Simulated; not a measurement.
# B6Th, PBEsol: a self-consistent calculation at fixed positions

Program: an electronic-structure code (development build), plane waves with its own PAW datasets. The cell matches entry 1511649 of the Crystallography Open Database, at 0.992 times its volume per atom.

## Input

Lengths are in Å, energies in eV and positions fractional. Keys for the starting density, mixing and convergence are left out.

```yaml
crystal:
  lattice:
    - [4.08198917, 0.0, 0.0]
    - [0.0, 4.08198917, 0.0]
    - [0.0, 0.0, 4.08198917]
  atoms:
    - { symbol: B, position: [0.197, 0.5, 0.5] }
    - { symbol: B, position: [0.5, 0.197, 0.5] }
    - { symbol: B, position: [0.803, 0.5, 0.5] }
    - { symbol: B, position: [0.5, 0.803, 0.5] }
    - { symbol: B, position: [0.5, 0.5, 0.197] }
    - { symbol: B, position: [0.5, 0.5, 0.803] }
    - { symbol: Th, position: [0.0, 0.0, 0.0] }
kpoints:
  mp_grid: { grid: [5, 5, 5], shift: [0.5, 0.5, 0.5] }
magnetization:
  spin_polarized: false
scf:
  occupations: { method: fermi_dirac, width: 0.1181 }
  lower_state_search: "off"
hamiltonian:
  pseudopotentials: { kind: paw }
  xc: pbesol
basis:
  ecutwfc: 420
```

## Result

- Free energy: -13975.6712 eV per cell, -1996.5245 eV per atom (its zero depends on the PAW datasets)
- Energy extrapolated to zero smearing: -13975.6479 eV per cell
- Valence electrons: 30
- k-points at the start of the run: 10
- Spin: not polarised

Electrons near each atom are the smooth valence density's integral over a sphere (radii in Å: B 1.15, Th 1.40). The spheres may overlap, only waves up to 11 Å⁻¹ are summed, and the values aren't ionic charges.

| Atom | Electrons |
|---|---|
| B 1 | 3.70 |
| B 2 | 3.70 |
| B 3 | 3.70 |
| B 4 | 3.70 |
| B 5 | 3.70 |
| B 6 | 3.70 |
| Th 7 | 8.56 |

Long-wave Fourier components of the smooth valence density, as its integral over the cell times exp(-iG·r), in electrons:

| h k l | d, Å | Re | Im |
|---|---|---|---|
| 0 0 1 | 4.082 | -0.47 | 0.00 |
| 0 1 0 | 4.082 | -0.47 | 0.00 |
| 1 0 0 | 4.082 | -0.47 | 0.00 |
| 0 1 1 | 2.886 | 4.39 | 0.00 |
| 0 1 -1 | 2.886 | 4.39 | 0.00 |
| 1 0 1 | 2.886 | 4.39 | 0.00 |
| 1 0 -1 | 2.886 | 4.39 | 0.00 |
| 1 1 0 | 2.886 | 4.39 | 0.00 |
| 1 -1 0 | 2.886 | 4.39 | 0.00 |
| 1 1 1 | 2.357 | 3.90 | 0.00 |
| 1 1 -1 | 2.357 | 3.90 | 0.00 |
| 1 -1 1 | 2.357 | 3.90 | 0.00 |
| 1 -1 -1 | 2.357 | 3.90 | 0.00 |
| 0 0 2 | 2.041 | 2.66 | 0.00 |

This state isn't known to be the ground state.
